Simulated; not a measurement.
# Ga2O6Mn2, PBE +U: a self-consistent calculation at fixed positions

Program: an electronic-structure code (development build), plane waves with its own PAW datasets. The cell is a known structure type with other elements put in, at an estimated volume. It was generated, and needn't be a real material.

## Input

Lengths are in Å, energies in eV and positions fractional. Keys for the starting density, mixing and convergence are left out.

```yaml
crystal:
  lattice:
    - [5.09889892, 0.0, 0.0]
    - [-2.54944946, 4.41577719, 0.0]
    - [0.0, 0.0, 4.30370719]
  atoms:
    - { symbol: Ga, position: [0.3333, 0.6667, 0.75] }
    - { symbol: Ga, position: [0.6666, 0.3333, 0.25] }
    - { symbol: O, position: [0.158, 0.316, 0.25] }
    - { symbol: O, position: [0.842, 0.158, 0.75] }
    - { symbol: O, position: [0.684, 0.842, 0.25] }
    - { symbol: O, position: [0.842, 0.684, 0.75] }
    - { symbol: O, position: [0.158, 0.842, 0.25] }
    - { symbol: O, position: [0.316, 0.158, 0.75] }
    - { symbol: Mn, position: [0.0, 0.0, 0.0] }
    - { symbol: Mn, position: [0.0, 0.0, 0.5] }
kpoints:
  mp_grid: { grid: [4, 4, 4], shift: [0.0, 0.0, 0.0] }
magnetization:
  spin_polarized: false
scf:
  occupations: { method: gaussian, width: 0.0952 }
hamiltonian:
  pseudopotentials: { kind: paw }
  xc: pbe
  hubbard:
    projectors: all-electron-ortho-atomic
    sites: [{ species: Mn, l: d, u_eff: 1.48 }]
basis:
  ecutwfc: 420
```

## Result

- Free energy: -18757.2473 eV per cell, -1875.7247 eV per atom (its zero depends on the PAW datasets)
- Energy extrapolated to zero smearing: -18757.2293 eV per cell
- Valence electrons: 92
- k-points at the start of the run: 21
- Spin: not polarised

Electrons near each atom are the smooth valence density's integral over a sphere (radii in Å: Ga 1.40, O 0.95, Mn 1.40). The spheres may overlap, only waves up to 11 Å⁻¹ are summed, and the values aren't ionic charges.

| Atom | Electrons |
|---|---|
| Ga 1 | 11.55 |
| Ga 2 | 11.55 |
| O 3 | 5.78 |
| O 4 | 5.78 |
| O 5 | 5.78 |
| O 6 | 5.78 |
| O 7 | 5.78 |
| O 8 | 5.78 |
| Mn 9 | 18.56 |
| Mn 10 | 18.56 |

Eigenvalues of the Hubbard occupation matrices (for one spin):

- Mn 9 3d: 0.41 0.41 0.56 0.66 0.67
- Mn 10 3d: 0.41 0.41 0.56 0.66 0.67

Long-wave Fourier components of the smooth valence density, as its integral over the cell times exp(-iG·r), in electrons:

| h k l | d, Å | Re | Im |
|---|---|---|---|
| 0 1 0 | 4.416 | 21.2 | 0.00 |
| 1 0 0 | 4.416 | 21.2 | 0.00 |
| 1 -1 0 | 4.416 | 21.2 | 0.00 |
| 0 1 1 | 3.082 | -8.90 | 0.00 |
| 0 1 -1 | 3.082 | 8.90 | 0.00 |
| 1 0 1 | 3.082 | 8.90 | 0.00 |
| 1 0 -1 | 3.082 | -8.90 | 0.00 |
| 1 -1 1 | 3.082 | -8.90 | 0.00 |
| 1 -1 -1 | 3.082 | 8.90 | 0.00 |
| 1 1 0 | 2.549 | 27.3 | 0.01 |
| 1 -2 0 | 2.549 | 27.3 | 0.01 |
| 2 -1 0 | 2.549 | 27.3 | 0.01 |
| 0 2 0 | 2.208 | -1.13 | 0.00 |
| 2 0 0 | 2.208 | -1.12 | 0.00 |

This state isn't known to be the ground state.
